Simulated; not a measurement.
# O8Er2Cr2, r2SCAN: a self-consistent calculation at fixed positions

Program: an electronic-structure code (development build), plane waves with its own PAW datasets. The cell is strained, with displaced atoms. It was generated, and needn't be a real material.

## Input

Lengths are in Å, energies in eV and positions fractional. Keys for the starting density, mixing and convergence are left out.

```yaml
crystal:
  lattice:
    - [-3.514696, 3.547612, 3.028475]
    - [3.530563, -3.508407, 3.001896]
    - [3.522306, 3.516017, -2.983826]
  atoms:
    - { symbol: O, position: [0.632632, 0.200556, 0.436833] }
    - { symbol: O, position: [0.192741, 0.264427, 0.55996] }
    - { symbol: O, position: [0.270553, 0.195805, 0.067732] }
    - { symbol: O, position: [0.201162, 0.643221, 0.93774] }
    - { symbol: O, position: [0.35888, 0.794235, 0.562252] }
    - { symbol: O, position: [0.796181, 0.368588, 0.067693] }
    - { symbol: O, position: [0.72393, 0.797175, 0.928311] }
    - { symbol: O, position: [0.805036, 0.737433, 0.428989] }
    - { symbol: Er, position: [0.872786, 0.126912, 0.740996] }
    - { symbol: Er, position: [0.12939, 0.889639, 0.251936] }
    - { symbol: Cr, position: [0.63573, 0.381313, 0.259456] }
    - { symbol: Cr, position: [0.374566, 0.616743, 0.757082] }
kpoints:
  mp_grid: { grid: [4, 4, 4], shift: [0.5, 0.0, 0.0] }
magnetization:
  spin_polarized: false
scf:
  occupations: { method: fermi_dirac }
  lower_state_search: standard
hamiltonian:
  pseudopotentials: { kind: paw }
  xc: r2scan
basis:
  ecutwfc: 500
```

## Result

- Free energy: -35518.2152 eV per cell, -2959.8513 eV per atom (its zero depends on the PAW datasets)
- Energy extrapolated to zero smearing: -35517.8107 eV per cell
- Valence electrons: 120
- k-points at the start of the run: 32
- Spin: not polarised

Electrons near each atom are the smooth valence density's integral over a sphere (radii in Å: O 0.95, Er 1.40, Cr 1.40). The spheres may overlap, only waves up to 11 Å⁻¹ are summed, and the values aren't ionic charges.

| Atom | Electrons |
|---|---|
| O 1 | 5.82 |
| O 2 | 5.82 |
| O 3 | 5.75 |
| O 4 | 5.78 |
| O 5 | 5.72 |
| O 6 | 5.78 |
| O 7 | 5.81 |
| O 8 | 5.80 |
| Er 9 | 20.09 |
| Er 10 | 20.14 |
| Cr 11 | 16.62 |
| Cr 12 | 16.57 |

Long-wave Fourier components of the smooth valence density, as its integral over the cell times exp(-iG·r), in electrons:

| h k l | d, Å | Re | Im |
|---|---|---|---|
| 0 0 1 | 4.996 | -1.62 | -0.45 |
| 1 -1 0 | 4.986 | 0.59 | -0.46 |
| 1 0 0 | 4.615 | 7.59 | 0.10 |
| 0 1 0 | 4.595 | 8.07 | -1.06 |
| 1 0 -1 | 4.572 | 6.26 | -0.78 |
| 0 1 -1 | 4.557 | -7.82 | 2.97 |
| 1 -1 1 | 3.532 | -58.4 | -0.99 |
| 1 -1 -1 | 3.526 | 58.2 | 0.63 |
| 1 1 -1 | 3.015 | 1.75 | -0.85 |
| 1 0 1 | 2.815 | 1.18 | -1.35 |
| 0 1 1 | 2.809 | -3.66 | 0.40 |
| 2 -1 0 | 2.806 | 2.90 | -1.26 |
| 2 -1 -1 | 2.795 | -2.86 | 0.80 |
| 1 -2 0 | 2.792 | 3.79 | -1.93 |

This state isn't known to be the ground state.
